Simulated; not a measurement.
# Cr4NdV2, r2SCAN: a self-consistent calculation at fixed positions

Program: an electronic-structure code (development build), plane waves with its own PAW datasets. The cell is a known structure type with other elements put in, at an estimated volume. It was generated, and needn't be a real material.

## Input

Lengths are in Å, energies in eV and positions fractional. Keys for the starting density, mixing and convergence are left out.

```yaml
crystal:
  lattice:
    - [0.0, 0.0, 4.95023562]
    - [3.11221211, -3.11221211, 2.47511831]
    - [3.11221211, 3.11221211, -2.47511831]
  atoms:
    - { symbol: Cr, position: [0.302, 0.0, 0.604] }
    - { symbol: Cr, position: [0.302, 0.396, 0.0] }
    - { symbol: Cr, position: [0.698, 0.0, 0.396] }
    - { symbol: Cr, position: [0.698, 0.604, 0.0] }
    - { symbol: Nd, position: [0.0, 0.0, 0.0] }
    - { symbol: V, position: [0.75, 0.5, 0.5] }
    - { symbol: V, position: [0.25, 0.5, 0.5] }
kpoints:
  mp_grid: { grid: [5, 4, 4], shift: [0.0, 0.0, 0.0] }
magnetization:
  spin_polarized: false
scf:
  occupations: { method: fermi_dirac }
  lower_state_search: standard
hamiltonian:
  pseudopotentials: { kind: paw }
  xc: r2scan
basis:
  ecutwfc: 500
```

## Result

- Free energy: -26703.3051 eV per cell, -3814.7579 eV per atom (its zero depends on the PAW datasets)
- Energy extrapolated to zero smearing: -26703.0334 eV per cell
- Valence electrons: 96
- k-points at the start of the run: 27
- Spin: not polarised

Electrons near each atom are the smooth valence density's integral over a sphere (radii in Å: Cr 1.40, Nd 1.40, V 1.40). The spheres may overlap, only waves up to 11 Å⁻¹ are summed, and the values aren't ionic charges.

| Atom | Electrons |
|---|---|
| Cr 1 | 13.85 |
| Cr 2 | 13.85 |
| Cr 3 | 13.85 |
| Cr 4 | 13.85 |
| Nd 5 | 11.96 |
| V 6 | 12.71 |
| V 7 | 12.71 |

Long-wave Fourier components of the smooth valence density, as its integral over the cell times exp(-iG·r), in electrons:

| h k l | d, Å | Re | Im |
|---|---|---|---|
| 0 0 1 | 4.401 | -6.53 | 0.00 |
| 0 1 0 | 4.401 | -6.53 | 0.00 |
| 1 0 0 | 3.874 | -5.30 | 0.00 |
| 1 0 -1 | 3.874 | -5.31 | 0.00 |
| 1 1 -1 | 3.874 | -5.30 | 0.00 |
| 1 1 0 | 3.874 | -5.31 | 0.00 |
| 0 1 -1 | 3.112 | -6.66 | 0.00 |
| 0 1 1 | 3.112 | -6.66 | 0.00 |
| 2 1 -1 | 2.475 | 23.0 | 0.00 |
| 1 0 1 | 2.426 | 12.8 | 0.00 |
| 1 -1 0 | 2.426 | 12.8 | 0.00 |
| 1 -1 -1 | 2.426 | 12.8 | 0.00 |
| 1 0 -2 | 2.426 | 12.8 | 0.00 |
| 1 1 1 | 2.426 | 12.8 | 0.00 |

This state isn't known to be the ground state.
